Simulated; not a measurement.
# BiTl3O2, PBE: a self-consistent calculation at fixed positions

Program: an electronic-structure code (development build), plane waves with its own PAW datasets. The cell is a crystal's, with a point defect. It was generated, and needn't be a real material.

## Input

Lengths are in Å, energies in eV and positions fractional. Keys for the starting density, mixing and convergence are left out.

```yaml
crystal:
  lattice:
    - [1.781288, 3.063884, 0.012068]
    - [-1.794436, 3.071475, 0.010501]
    - [0.010005, -1.998374, 12.704848]
  atoms:
    - { symbol: Bi, position: [0.29264, 0.290794, 0.869082] }
    - { symbol: Tl, position: [0.701962, 0.706326, 0.129634] }
    - { symbol: Tl, position: [0.139161, 0.127673, 0.369561] }
    - { symbol: Tl, position: [0.866604, 0.889039, 0.632395] }
    - { symbol: O, position: [0.4091, 0.427012, 0.249571] }
    - { symbol: O, position: [0.569423, 0.588158, 0.749086] }
kpoints:
  mp_grid: { grid: [6, 6, 2], shift: [0.0, 0.5, 0.0] }
magnetization:
  spin_polarized: false
scf:
  occupations: { method: fermi_dirac, width: 0.1499 }
  lower_state_search: "off"
hamiltonian:
  pseudopotentials: { kind: paw }
  xc: pbe
total_charge: -1
basis:
  ecutwfc: 420
```

## Result

- Free energy: -47851.7043 eV per cell, -7975.2841 eV per atom (its zero depends on the PAW datasets)
- Energy extrapolated to zero smearing: -47851.6155 eV per cell
- Valence electrons: 67
- k-points at the start of the run: 36
- Spin: not polarised

Electrons near each atom are the smooth valence density's integral over a sphere (radii in Å: Bi 1.40, Tl 1.40, O 0.95). The spheres may overlap, only waves up to 11 Å⁻¹ are summed, and the values aren't ionic charges.

| Atom | Electrons |
|---|---|
| Bi 1 | 12.75 |
| Tl 2 | 11.28 |
| Tl 3 | 11.27 |
| Tl 4 | 11.30 |
| O 5 | 5.53 |
| O 6 | 5.54 |

Long-wave Fourier components of the smooth valence density, as its integral over the cell times exp(-iG·r), in electrons:

| h k l | d, Å | Re | Im |
|---|---|---|---|
| 0 0 1 | 12.712 | 1.42 | 1.55 |
| 0 0 2 | 6.356 | -14.6 | 1.55 |
| 0 0 3 | 4.237 | -0.75 | 0.41 |
| 0 0 4 | 3.178 | -20.8 | 0.12 |
| 0 1 0 | 3.086 | -1.53 | -1.11 |
| 1 0 0 | 3.075 | -2.88 | -1.67 |
| 1 1 -1 | 3.056 | -0.07 | 0.06 |
| 0 1 -1 | 3.054 | -8.80 | -0.75 |
| 1 0 -1 | 3.042 | -7.42 | -0.35 |
| 1 1 0 | 3.032 | -8.39 | 0.32 |
| 0 1 1 | 2.946 | -10.2 | 0.38 |
| 1 0 1 | 2.938 | -10.4 | -0.53 |
| 1 1 -2 | 2.914 | -9.72 | 1.53 |
| 0 1 -2 | 2.865 | -15.3 | 0.26 |

This state isn't known to be the ground state.
